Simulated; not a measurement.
# CoMn, PBE with spin-orbit coupling: a self-consistent calculation at fixed positions

Program: an electronic-structure code (development build), plane waves with its own PAW datasets. The cell is a known structure type with other elements put in, at an estimated volume. It was generated, and needn't be a real material.

## Input

Lengths are in Å, energies in eV and positions fractional. Keys for the starting density, mixing and convergence are left out.

```yaml
crystal:
  lattice:
    - [2.65381486, 0.0, 0.0]
    - [-1.32690743, 2.29827108, 0.0]
    - [0.0, 0.0, 4.29918007]
  atoms:
    - { symbol: Co, position: [0.333333333, 0.666666667, 0.25], spin: 2.96, spin_axis: [0.0, 0.0, 1.0] }
    - { symbol: Mn, position: [0.666666667, 0.333333333, 0.75], spin: 4.44, spin_axis: [0.86603, 0.0, -0.5] }
kpoints:
  mp_grid: { grid: [8, 8, 4], shift: [0.0, 0.0, 0.5] }
magnetization:
  noncollinear: true
  spin_orbit: true
scf:
  occupations: { method: fermi_dirac }
hamiltonian:
  pseudopotentials: { kind: paw_fr }
  xc: pbe
basis:
  ecutwfc: 420
```

## Result

The moments were held by a constraint that the input above leaves out: spin_locking {"lock_directions": true}.

- Free energy: -9024.7209 eV per cell, -4512.3604 eV per atom (its zero depends on the PAW datasets)
- Energy extrapolated to zero smearing: -9024.6597 eV per cell
- Valence electrons: 32
- k-points at the start of the run: 144
- Spin: spinor wavefunctions
- Total spin moment of the cell: about (1.5, 0.0, 0.5) μB

Electrons near each atom are the smooth valence density's integral over a sphere (radii in Å: Co 1.39, Mn 1.40). The spheres may overlap, only waves up to 11 Å⁻¹ are summed, and the values aren't ionic charges. The spin moments are the program's own, under a smooth weight round each atom that overlaps its neighbours', so an atom can show some of a neighbour's spin and they needn't add up to the total.

| Atom | Electrons | Spin moment (x, y, z), μB |
|---|---|---|
| Co 1 | 16.60 | 0.01, 0.00, 1.35 |
| Mn 2 | 14.55 | 1.43, 0.00, -0.83 |

Long-wave Fourier components of the smooth valence density, as its integral over the cell times exp(-iG·r), in electrons:

| h k l | d, Å | Re | Im |
|---|---|---|---|
| 0 0 1 | 4.299 | 0.00 | -2.14 |
| 1 0 0 | 2.298 | -9.55 | -1.86 |
| 1 -1 0 | 2.298 | -9.55 | 1.86 |
| 0 1 0 | 2.298 | -9.55 | 1.86 |
| 0 0 2 | 2.150 | -18.1 | 0.00 |
| 1 0 1 | 2.027 | -14.8 | 1.04 |
| 1 0 -1 | 2.027 | 14.8 | -1.04 |
| 1 -1 1 | 2.027 | 14.8 | 1.04 |
| 1 -1 -1 | 2.027 | -14.8 | -1.04 |
| 0 1 1 | 2.027 | 14.8 | 1.04 |
| 0 1 -1 | 2.027 | -14.8 | -1.04 |
| 1 0 2 | 1.570 | 6.53 | 1.65 |
| 1 0 -2 | 1.570 | 6.53 | 1.65 |
| 1 -1 2 | 1.570 | 6.53 | -1.65 |
